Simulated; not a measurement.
# La4Te4Pd4S4, PBE: a self-consistent calculation at fixed positions

Program: an electronic-structure code (development build), plane waves with its own PAW datasets. The cell is a known structure type with other elements put in, then strained and with its atoms displaced. It was generated, and needn't be a real material.

## Input

Lengths are in Å, energies in eV and positions fractional. Keys for the starting density, mixing and convergence are left out.

```yaml
crystal:
  lattice:
    - [6.50694, -0.040143, -0.032396]
    - [-0.048015, 7.723149, 0.010684]
    - [-0.694841, 0.014285, 7.465024]
  atoms:
    - { symbol: La, position: [0.362307, 0.036841, 0.214709] }
    - { symbol: La, position: [0.634522, 0.540754, 0.276216] }
    - { symbol: La, position: [0.647639, 0.955886, 0.776535] }
    - { symbol: La, position: [0.36324, 0.462725, 0.735568] }
    - { symbol: Te, position: [0.125586, 0.400493, 0.272956] }
    - { symbol: Te, position: [0.861325, 0.886149, 0.217122] }
    - { symbol: Te, position: [0.872273, 0.60795, 0.721206] }
    - { symbol: Te, position: [0.121132, 0.088425, 0.783756] }
    - { symbol: Pd, position: [0.074919, 0.660305, 0.036854] }
    - { symbol: Pd, position: [0.92717, 0.173193, 0.444952] }
    - { symbol: Pd, position: [0.915774, 0.332745, 0.950309] }
    - { symbol: Pd, position: [0.071993, 0.83465, 0.540762] }
    - { symbol: S, position: [0.594006, 0.265831, 0.004232] }
    - { symbol: S, position: [0.413873, 0.766829, 0.494944] }
    - { symbol: S, position: [0.408317, 0.727782, 0.999841] }
    - { symbol: S, position: [0.582804, 0.226845, 0.499977] }
kpoints:
  mp_grid: { grid: [3, 3, 3], shift: [0.0, 0.5, 0.0] }
magnetization:
  spin_polarized: false
scf:
  occupations: { method: fermi_dirac }
  lower_state_search: "off"
hamiltonian:
  pseudopotentials: { kind: paw }
  xc: pbe
basis:
  ecutwfc: 420
```

## Result

- Free energy: -84439.9978 eV per cell, -5277.4999 eV per atom (its zero depends on the PAW datasets)
- Energy extrapolated to zero smearing: -84439.8337 eV per cell
- Valence electrons: 204
- k-points at the start of the run: 14
- Spin: not polarised

Electrons near each atom are the smooth valence density's integral over a sphere (radii in Å: La 1.40, Te 1.40, Pd 1.40, S 1.32). The spheres may overlap, only waves up to 11 Å⁻¹ are summed, and the values aren't ionic charges.

| Atom | Electrons |
|---|---|
| La 1 | 8.20 |
| La 2 | 8.22 |
| La 3 | 8.21 |
| La 4 | 8.19 |
| Te 5 | 14.22 |
| Te 6 | 14.21 |
| Te 7 | 14.24 |
| Te 8 | 14.19 |
| Pd 9 | 17.49 |
| Pd 10 | 17.35 |
| Pd 11 | 17.46 |
| Pd 12 | 17.41 |
| S 13 | 5.56 |
| S 14 | 5.47 |
| S 15 | 5.55 |
| S 16 | 5.45 |

Long-wave Fourier components of the smooth valence density, as its integral over the cell times exp(-iG·r), in electrons:

| h k l | d, Å | Re | Im |
|---|---|---|---|
| 0 1 0 | 7.723 | -0.74 | 2.30 |
| 0 0 1 | 7.462 | 2.78 | -0.37 |
| 1 0 0 | 6.476 | 57.5 | 2.36 |
| 0 1 1 | 5.373 | -21.1 | 0.32 |
| 0 1 -1 | 5.359 | -18.1 | -1.04 |
| 1 0 -1 | 5.146 | 0.17 | -1.19 |
| 1 -1 0 | 4.992 | -6.05 | -0.18 |
| 1 1 0 | 4.933 | 5.64 | 0.54 |
| 1 0 1 | 4.670 | 0.01 | 1.12 |
| 1 -1 -1 | 4.305 | -34.8 | -0.11 |
| 1 1 -1 | 4.260 | -30.5 | -1.79 |
| 1 -1 1 | 4.009 | -6.42 | 0.78 |
| 1 1 1 | 3.984 | -8.34 | 3.16 |
| 0 2 0 | 3.861 | -9.32 | 0.53 |

This state isn't known to be the ground state.
